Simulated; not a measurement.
# Cs2B2Br2, PBEsol: a self-consistent calculation at fixed positions

Program: an electronic-structure code (development build), plane waves with its own PAW datasets. The cell is a known structure type with other elements put in, at an estimated volume. It was generated, and needn't be a real material.

## Input

Lengths are in Å, energies in eV and positions fractional. Keys for the starting density, mixing and convergence are left out.

```yaml
crystal:
  lattice:
    - [4.536441, 0.0, 0.0]
    - [0.0, 4.536441, 0.0]
    - [0.0, 0.0, 7.774014]
  atoms:
    - { symbol: Cs, position: [0.0, 0.5, 0.155] }
    - { symbol: Cs, position: [0.5, 0.0, 0.845] }
    - { symbol: B, position: [0.0, 0.0, 0.0] }
    - { symbol: B, position: [0.5, 0.5, 0.0] }
    - { symbol: Br, position: [0.0, 0.5, 0.68] }
    - { symbol: Br, position: [0.5, 0.0, 0.32] }
kpoints:
  mp_grid: { grid: [4, 4, 3], shift: [0.0, 0.0, 0.0] }
magnetization:
  spin_polarized: false
scf:
  occupations: { method: fermi_dirac }
  lower_state_search: "off"
hamiltonian:
  pseudopotentials: { kind: paw }
  xc: pbesol
basis:
  ecutwfc: 420
```

## Result

- Free energy: -16941.4638 eV per cell, -2823.5773 eV per atom (its zero depends on the PAW datasets)
- Energy extrapolated to zero smearing: -16941.3635 eV per cell
- Valence electrons: 38
- k-points at the start of the run: 12
- Spin: not polarised

Electrons near each atom are the smooth valence density's integral over a sphere (radii in Å: Cs 1.40, B 1.15, Br 1.40). The spheres may overlap, only waves up to 11 Å⁻¹ are summed, and the values aren't ionic charges.

| Atom | Electrons |
|---|---|
| Cs 1 | 6.81 |
| Cs 2 | 6.81 |
| B 3 | 2.29 |
| B 4 | 2.29 |
| Br 5 | 5.98 |
| Br 6 | 5.98 |

Long-wave Fourier components of the smooth valence density, as its integral over the cell times exp(-iG·r), in electrons:

| h k l | d, Å | Re | Im |
|---|---|---|---|
| 0 0 1 | 7.774 | 8.31 | 0.00 |
| 0 1 1 | 3.918 | 0.00 | -0.18 |
| 0 1 -1 | 3.918 | 0.00 | 0.18 |
| 1 0 1 | 3.918 | 0.00 | 0.18 |
| 1 0 -1 | 3.918 | 0.00 | -0.18 |
| 0 0 2 | 3.887 | -5.13 | 0.00 |
| 1 1 0 | 3.208 | -10.2 | 0.00 |
| 1 -1 0 | 3.208 | -10.2 | 0.00 |
| 1 1 1 | 2.965 | 1.57 | 0.00 |
| 1 1 -1 | 2.965 | 1.57 | 0.00 |
| 1 -1 1 | 2.965 | 1.57 | 0.00 |
| 1 -1 -1 | 2.965 | 1.57 | 0.00 |
| 0 1 2 | 2.952 | 0.00 | 9.52 |
| 0 1 -2 | 2.952 | 0.00 | -9.52 |

This state isn't known to be the ground state.
